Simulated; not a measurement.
# Au3Mg3Er3, a composed functional: a self-consistent calculation at fixed positions

Program: an electronic-structure code (development build), plane waves with its own PAW datasets. The cell is a known structure type with other elements put in, then strained and with its atoms displaced. It was generated, and needn't be a real material.

## Input

Lengths are in Å, energies in eV and positions fractional. Keys for the starting density, mixing and convergence are left out.

```yaml
crystal:
  lattice:
    - [7.612151, 0.051924, -0.001801]
    - [-3.761108, 6.6028, 0.06852]
    - [-0.00099, 0.042911, 4.22023]
  atoms:
    - { symbol: Au, position: [0.340001, 0.695495, 0.492995] }
    - { symbol: Au, position: [0.648825, 0.327079, 0.481465] }
    - { symbol: Mg, position: [0.260361, 0.988316, 0.515193] }
    - { symbol: Mg, position: [0.734965, 0.762802, 0.506592] }
    - { symbol: Mg, position: [0.964606, 0.237727, 0.471909] }
    - { symbol: Au, position: [0.953187, 0.986268, 0.036919] }
    - { symbol: Er, position: [0.597987, 0.000749, 0.034334], spin: 3.0 }
    - { symbol: Er, position: [0.418242, 0.418307, 0.985113], spin: -3.0 }
    - { symbol: Er, position: [0.015546, 0.579028, 0.005189], spin: 3.0 }
kpoints:
  mp_grid: { grid: [3, 3, 4], shift: [0.0, 0.0, 0.0] }
magnetization:
  spin_polarized: true
scf:
  occupations: { method: fermi_dirac }
hamiltonian:
  pseudopotentials: { kind: paw }
  xc: { exchange: { b88: 0.14, slater: 0.86 }, correlation: lyp }
basis:
  ecutwfc: 420
```

## Result

- Free energy: -79602.2731 eV per cell, -8844.6970 eV per atom (its zero depends on the PAW datasets)
- Energy extrapolated to zero smearing: -79601.7553 eV per cell
- Valence electrons: 153
- k-points at the start of the run: 19
- Spin: collinear
- Total spin moment of the cell: about 2.5 μB

Electrons near each atom are the smooth valence density's integral over a sphere (radii in Å: Au 1.40, Mg 1.40, Er 1.40). The spheres may overlap, only waves up to 11 Å⁻¹ are summed, and the values aren't ionic charges. The spin moments are the program's own, from other spheres that don't overlap.

| Atom | Electrons | Spin moment, μB |
|---|---|---|
| Au 1 | 17.94 | 0.00 |
| Au 2 | 17.88 | 0.00 |
| Mg 3 | 9.01 | 0.00 |
| Mg 4 | 9.09 | 0.00 |
| Mg 5 | 9.05 | 0.00 |
| Au 6 | 17.93 | 0.00 |
| Er 7 | 20.01 | 2.45 |
| Er 8 | 19.88 | -2.42 |
| Er 9 | 19.89 | 2.42 |

Long-wave Fourier components of the smooth valence density, as its integral over the cell times exp(-iG·r), in electrons:

| h k l | d, Å | Re | Im |
|---|---|---|---|
| 1 0 0 | 6.640 | -9.22 | 6.09 |
| 0 1 0 | 6.627 | -0.96 | 2.74 |
| 1 -1 0 | 6.562 | -9.49 | 6.89 |
| 0 0 1 | 4.220 | 12.2 | -8.80 |
| 1 1 0 | 3.844 | 16.4 | 21.9 |
| 2 -1 0 | 3.806 | 2.61 | -1.42 |
| 1 -2 0 | 3.799 | 15.9 | 21.2 |
| 0 1 1 | 3.593 | 1.33 | -6.46 |
| 1 0 1 | 3.577 | 15.8 | 0.23 |
| 1 -1 -1 | 3.567 | 6.32 | 2.45 |
| 1 0 -1 | 3.546 | 5.62 | 4.48 |
| 1 -1 1 | 3.532 | 13.2 | 8.83 |
| 0 1 -1 | 3.527 | 3.81 | 5.10 |
| 2 0 0 | 3.320 | 21.7 | 4.89 |

This state isn't known to be the ground state. An open f shell has many self-consistent states, and a run often ends in a higher one.
